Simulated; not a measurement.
# GdEr2B2O6, a composed functional +U: a self-consistent calculation at fixed positions

Program: an electronic-structure code (development build), plane waves with its own PAW datasets. The cell is a slab in vacuum. It was generated, and needn't be a real material.

## Input

Lengths are in Å, energies in eV and positions fractional. Keys for the starting density, mixing and convergence are left out.

```yaml
crystal:
  lattice:
    - [5.197807, 0.0, 0.0]
    - [0.016113, -8.380154, 0.0]
    - [0.0, 0.0, 11.71242]
  atoms:
    - { symbol: Gd, position: [0.137619, 0.894113, 0.073372], spin: 7.0 }
    - { symbol: Er, position: [0.639487, 0.582701, 0.031073], spin: -3.0 }
    - { symbol: Er, position: [0.644604, 0.198535, 0.11771], spin: 3.0 }
    - { symbol: B, position: [0.63914, 0.863535, 0.235785] }
    - { symbol: B, position: [0.136977, 0.531386, 0.175208] }
    - { symbol: O, position: [0.420896, 0.921177, 0.196734] }
    - { symbol: O, position: [0.867824, 0.924619, 0.197154] }
    - { symbol: O, position: [0.13766, 0.137301, 0.052157] }
    - { symbol: O, position: [0.917203, 0.472415, 0.213593] }
    - { symbol: O, position: [0.362922, 0.473031, 0.213785] }
    - { symbol: O, position: [0.137253, 0.646287, 0.095494] }
kpoints:
  mp_grid: { grid: [4, 2, 1], shift: [0.5, 0.0, 0.0] }
magnetization:
  spin_polarized: true
scf:
  occupations: { method: fermi_dirac }
hamiltonian:
  pseudopotentials: { kind: paw }
  xc: { exchange: rpw86, correlation: pbe }
  hubbard:
    projectors: all-electron-ortho-atomic
    sites:
      - { species: Er, l: f, u_eff: 6.85 }
      - { species: Gd, l: f, u_eff: 5.22 }
      - { species: O, l: p, u_eff: 4.32 }
basis:
  ecutwfc: 420
```

## Result

- Free energy: -37453.3450 eV per cell, -3404.8495 eV per atom (its zero depends on the PAW datasets)
- Energy extrapolated to zero smearing: -37453.2740 eV per cell
- Valence electrons: 104
- k-points at the start of the run: 4
- Spin: collinear
- Total spin moment of the cell: about 7.0 μB

Electrons near each atom are the smooth valence density's integral over a sphere (radii in Å: Gd 1.40, Er 1.40, B 1.15, O 0.95). The spheres may overlap, only waves up to 11 Å⁻¹ are summed, and the values aren't ionic charges. The spin moments are the program's own, from other spheres that don't overlap.

| Atom | Electrons | Spin moment, μB |
|---|---|---|
| Gd 1 | 16.24 | 6.67 |
| Er 2 | 19.92 | -2.02 |
| Er 3 | 19.76 | 2.14 |
| B 4 | 4.42 | 0.07 |
| B 5 | 5.83 | 0.00 |
| O 6 | 5.97 | 0.00 |
| O 7 | 5.93 | 0.00 |
| O 8 | 5.65 | -0.03 |
| O 9 | 5.83 | -0.06 |
| O 10 | 5.80 | -0.08 |
| O 11 | 6.00 | -0.01 |

Long-wave Fourier components of the smooth valence density, as its integral over the cell times exp(-iG·r), in electrons:

| h k l | d, Å | Re | Im |
|---|---|---|---|
| 0 0 1 | 11.712 | 70.1 | -59.7 |
| 0 1 0 | 8.380 | -0.38 | 6.73 |
| 0 1 1 | 6.815 | -0.30 | 2.37 |
| 0 1 -1 | 6.815 | -0.64 | 8.83 |
| 0 0 2 | 5.856 | 12.3 | -61.5 |
| 1 0 0 | 5.198 | -6.16 | 8.95 |
| 0 1 2 | 4.800 | -5.80 | -1.33 |
| 0 1 -2 | 4.800 | -1.24 | 13.6 |
| 1 0 1 | 4.751 | -0.67 | 9.00 |
| 1 0 -1 | 4.751 | -8.39 | 4.14 |
| 1 1 0 | 4.421 | 20.4 | -2.31 |
| 1 -1 0 | 4.413 | -1.49 | -19.2 |
| 0 2 0 | 4.190 | 13.4 | -9.77 |
| 1 1 1 | 4.136 | 29.3 | -15.9 |

This state isn't known to be the ground state. An open f shell has many self-consistent states, and a run often ends in a higher one.
